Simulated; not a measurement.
# F6CdTi, PBE +U: a self-consistent calculation at fixed positions

Program: an electronic-structure code (development build), plane waves with its own PAW datasets. The cell is a slab in vacuum. It was generated, and needn't be a real material.

## Input

Lengths are in Å, energies in eV and positions fractional. Keys for the starting density, mixing and convergence are left out.

```yaml
crystal:
  lattice:
    - [5.330998, 0.0, 0.0]
    - [2.693269, 5.016569, 0.0]
    - [0.0, 0.0, 20.86261604]
  atoms:
    - { symbol: F, position: [0.870027, 0.131725, 0.45373578] }
    - { symbol: F, position: [0.858349, 0.002411, 0.59257267] }
    - { symbol: F, position: [0.383986, 0.008587, 0.53252605] }
    - { symbol: F, position: [0.857042, 0.655538, 0.50530684] }
    - { symbol: F, position: [0.480005, 0.571158, 0.58192509] }
    - { symbol: F, position: [0.372636, 0.769328, 0.40742733] }
    - { symbol: Cd, position: [0.686424, 0.773966, 0.58572591] }
    - { symbol: Ti, position: [0.38482, 0.401764, 0.47970321], spin: 1.0 }
kpoints:
  mp_grid: { grid: [4, 4, 1], shift: [0.5, 0.5, 0.0] }
magnetization:
  spin_polarized: true
scf:
  occupations: { method: fermi_dirac }
hamiltonian:
  pseudopotentials: { kind: paw }
  xc: pbe
  hubbard: { projectors: atomic, sites: [{ species: Ti, l: d, u_eff: 3.32 }] }
efield:
  axis: 3
  dipole_correction: true
  amplitude: 0.18
basis:
  ecutwfc: 420
```

## Result

- Free energy: -15595.9431 eV per cell, -1949.4929 eV per atom (its zero depends on the PAW datasets)
- Energy extrapolated to zero smearing: -15595.8571 eV per cell
- Valence electrons: 74
- k-points at the start of the run: 8
- Spin: collinear
- Total spin moment of the cell: about 0.1 μB

Electrons near each atom are the smooth valence density's integral over a sphere (radii in Å: F 0.96, Cd 1.40, Ti 1.40). The spheres may overlap, only waves up to 11 Å⁻¹ are summed, and the values aren't ionic charges. The spin moments are the program's own, from other spheres that don't overlap.

| Atom | Electrons | Spin moment, μB |
|---|---|---|
| F 1 | 6.52 | -0.22 |
| F 2 | 6.64 | -0.18 |
| F 3 | 6.70 | -0.12 |
| F 4 | 6.72 | -0.10 |
| F 5 | 6.68 | -0.08 |
| F 6 | 6.47 | -0.37 |
| Cd 7 | 19.59 | -0.13 |
| Ti 8 | 9.87 | 1.07 |

Eigenvalues of the Hubbard occupation matrices (spin up; spin down):

- Ti 8 3d: 0.09 0.10 0.14 0.47 0.98; 0.03 0.06 0.06 0.11 0.21

Long-wave Fourier components of the smooth valence density, as the integral over the cell of the density times exp(-iG·r), in electrons:

| h k l | d, Å | Re | Im |
|---|---|---|---|
| 0 0 1 | 20.863 | -66.9 | 11.6 |
| 0 0 2 | 10.431 | 47.8 | -19.3 |
| 0 0 3 | 6.954 | -23.1 | 20.5 |
| 0 0 4 | 5.216 | 0.32 | -15.2 |
| 0 1 0 | 5.017 | 3.89 | 20.7 |
| 0 1 1 | 4.878 | -11.1 | -14.7 |
| 0 1 -1 | 4.878 | 5.44 | -19.5 |
| 1 1 0 | 4.718 | -4.40 | -1.08 |
| 1 0 0 | 4.697 | -16.2 | 14.4 |
| 1 1 1 | 4.602 | 3.88 | -8.11 |
| 1 1 -1 | 4.602 | 5.08 | 8.61 |
| 1 0 1 | 4.582 | 3.15 | -15.1 |
| 1 0 -1 | 4.582 | 25.5 | -9.18 |
| 0 1 2 | 4.521 | 14.6 | 3.52 |

This state isn't known to be the ground state.
